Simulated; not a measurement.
# K3Cl6Sc, B3LYP: a self-consistent calculation at fixed positions

Program: an electronic-structure code (development build), plane waves with its own PAW datasets. The cell is a known structure type with other elements put in, at an estimated volume. It was generated, and needn't be a real material.

## Input

Lengths are in Å, energies in eV and positions fractional. Keys for the starting density, mixing and convergence are left out.

```yaml
crystal:
  lattice:
    - [0.0, 5.191133, 5.191133]
    - [5.191133, 0.0, 5.191133]
    - [5.191133, 5.191133, 0.0]
  atoms:
    - { symbol: K, position: [0.25, 0.25, 0.25] }
    - { symbol: K, position: [0.75, 0.75, 0.75] }
    - { symbol: K, position: [0.5, 0.5, 0.5] }
    - { symbol: Cl, position: [0.2299, 0.7701, 0.7701] }
    - { symbol: Cl, position: [0.7701, 0.2299, 0.7701] }
    - { symbol: Cl, position: [0.7701, 0.2299, 0.2299] }
    - { symbol: Cl, position: [0.2299, 0.7701, 0.2299] }
    - { symbol: Cl, position: [0.7701, 0.7701, 0.2299] }
    - { symbol: Cl, position: [0.2299, 0.2299, 0.7701] }
    - { symbol: Sc, position: [0.0, 0.0, 0.0] }
kpoints:
  mp_grid: { grid: [2, 2, 2], shift: [0, 0, 0] }
magnetization:
  spin_polarized: false
scf:
  occupations: { method: fermi_dirac, width: 0.0271 }
hamiltonian:
  pseudopotentials: { kind: paw }
  xc: b3lyp
basis:
  ecutwfc: 420
```

## Result

The hybrid ran on the mesh above. Its free energy and density were then corrected to a 3×3×3 mesh, by adding the change that a BLYP run showed between the two meshes.

- Free energy: -13303.7142 eV per cell, -1330.3714 eV per atom (its zero depends on the PAW datasets)
- Valence electrons: 80
- k-points at the start of the run: 3
- Spin: not polarised

Electrons near each atom are the smooth valence density's integral over a sphere (radii in Å: K 1.40, Cl 1.28, Sc 1.40). The spheres may overlap, only waves up to 11 Å⁻¹ are summed, and the values aren't ionic charges.

| Atom | Electrons |
|---|---|
| K 1 | 7.77 |
| K 2 | 7.77 |
| K 3 | 7.96 |
| Cl 4 | 6.31 |
| Cl 5 | 6.31 |
| Cl 6 | 6.31 |
| Cl 7 | 6.31 |
| Cl 8 | 6.31 |
| Cl 9 | 6.31 |
| Sc 10 | 9.84 |

Long-wave Fourier components of the smooth valence density, as its integral over the cell times exp(-iG·r), in electrons:

| h k l | d, Å | Re | Im |
|---|---|---|---|
| 0 0 1 | 5.994 | 6.15 | 0.00 |
| 0 1 0 | 5.994 | 6.15 | 0.00 |
| 1 0 0 | 5.994 | 6.15 | 0.00 |
| 1 1 1 | 5.994 | 6.15 | 0.00 |
| 0 1 1 | 5.191 | 13.4 | 0.00 |
| 1 0 1 | 5.191 | 13.4 | 0.00 |
| 1 1 0 | 5.191 | 13.4 | 0.00 |
| 0 1 -1 | 3.671 | 16.3 | 0.00 |
| 1 0 -1 | 3.671 | 16.3 | 0.00 |
| 1 1 2 | 3.671 | 16.3 | 0.00 |
| 1 2 1 | 3.671 | 16.3 | 0.00 |
| 1 -1 0 | 3.671 | 16.3 | 0.00 |
| 2 1 1 | 3.671 | 16.3 | 0.00 |
| 0 1 2 | 3.130 | 0.27 | 0.00 |

This state isn't known to be the ground state.
